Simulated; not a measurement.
# Sn4Sr2Cu2, PBE: a self-consistent calculation at fixed positions

Program: an electronic-structure code (development build), plane waves with its own PAW datasets. The cell is strained, with displaced atoms. It was generated, and needn't be a real material.

## Input

Lengths are in Å, energies in eV and positions fractional. Keys for the starting density, mixing and convergence are left out.

```yaml
crystal:
  lattice:
    - [4.566714, 0.056554, -0.03795]
    - [2.162392, -9.728851, -0.078102]
    - [0.037535, -0.027341, -4.523587]
  atoms:
    - { symbol: Sn, position: [0.113836, 0.905984, 0.719821] }
    - { symbol: Sn, position: [0.976094, 0.042949, 0.174712] }
    - { symbol: Sr, position: [0.38818, 0.184979, 0.733776] }
    - { symbol: Sr, position: [0.617723, 0.796678, 0.245645] }
    - { symbol: Sn, position: [0.850082, 0.482159, 0.666914] }
    - { symbol: Sn, position: [0.274562, 0.500734, 0.324305] }
    - { symbol: Cu, position: [0.259912, 0.669647, 0.724532] }
    - { symbol: Cu, position: [0.867468, 0.368499, 0.182576] }
kpoints:
  mp_grid: { grid: [4, 2, 4], shift: [0.0, 0.5, 0.0] }
magnetization:
  spin_polarized: false
scf:
  occupations: { method: fermi_dirac }
  lower_state_search: "off"
hamiltonian:
  pseudopotentials: { kind: paw }
  xc: pbe
basis:
  ecutwfc: 420
```

## Result

- Free energy: -44435.9546 eV per cell, -5554.4943 eV per atom (its zero depends on the PAW datasets)
- Energy extrapolated to zero smearing: -44435.8940 eV per cell
- Valence electrons: 114
- k-points at the start of the run: 16
- Spin: not polarised

Electrons near each atom are the smooth valence density's integral over a sphere (radii in Å: Sn 1.40, Sr 1.40, Cu 1.40). The spheres may overlap, only waves up to 11 Å⁻¹ are summed, and the values aren't ionic charges.

| Atom | Electrons |
|---|---|
| Sn 1 | 12.61 |
| Sn 2 | 12.49 |
| Sr 3 | 8.04 |
| Sr 4 | 8.11 |
| Sn 5 | 12.48 |
| Sn 6 | 12.50 |
| Cu 7 | 18.66 |
| Cu 8 | 18.55 |

Long-wave Fourier components of the smooth valence density, as its integral over the cell times exp(-iG·r), in electrons:

| h k l | d, Å | Re | Im |
|---|---|---|---|
| 0 1 0 | 9.754 | -17.8 | 5.37 |
| 0 2 0 | 4.877 | 14.5 | 8.27 |
| 0 0 1 | 4.523 | -3.53 | 1.89 |
| 1 0 0 | 4.470 | 23.4 | -11.5 |
| 1 1 0 | 4.421 | 22.4 | -11.3 |
| 0 1 1 | 4.123 | -11.4 | -5.48 |
| 0 1 -1 | 4.084 | 29.4 | -11.1 |
| 1 -1 0 | 3.781 | -18.9 | 5.21 |
| 1 2 0 | 3.693 | -4.17 | 19.1 |
| 0 2 1 | 3.337 | 14.8 | -5.86 |
| 0 2 -1 | 3.296 | -23.4 | 14.1 |
| 0 3 0 | 3.251 | 5.72 | -12.3 |
| 1 0 1 | 3.201 | 29.7 | 3.57 |
| 1 1 1 | 3.192 | -7.85 | 0.06 |

This state isn't known to be the ground state.
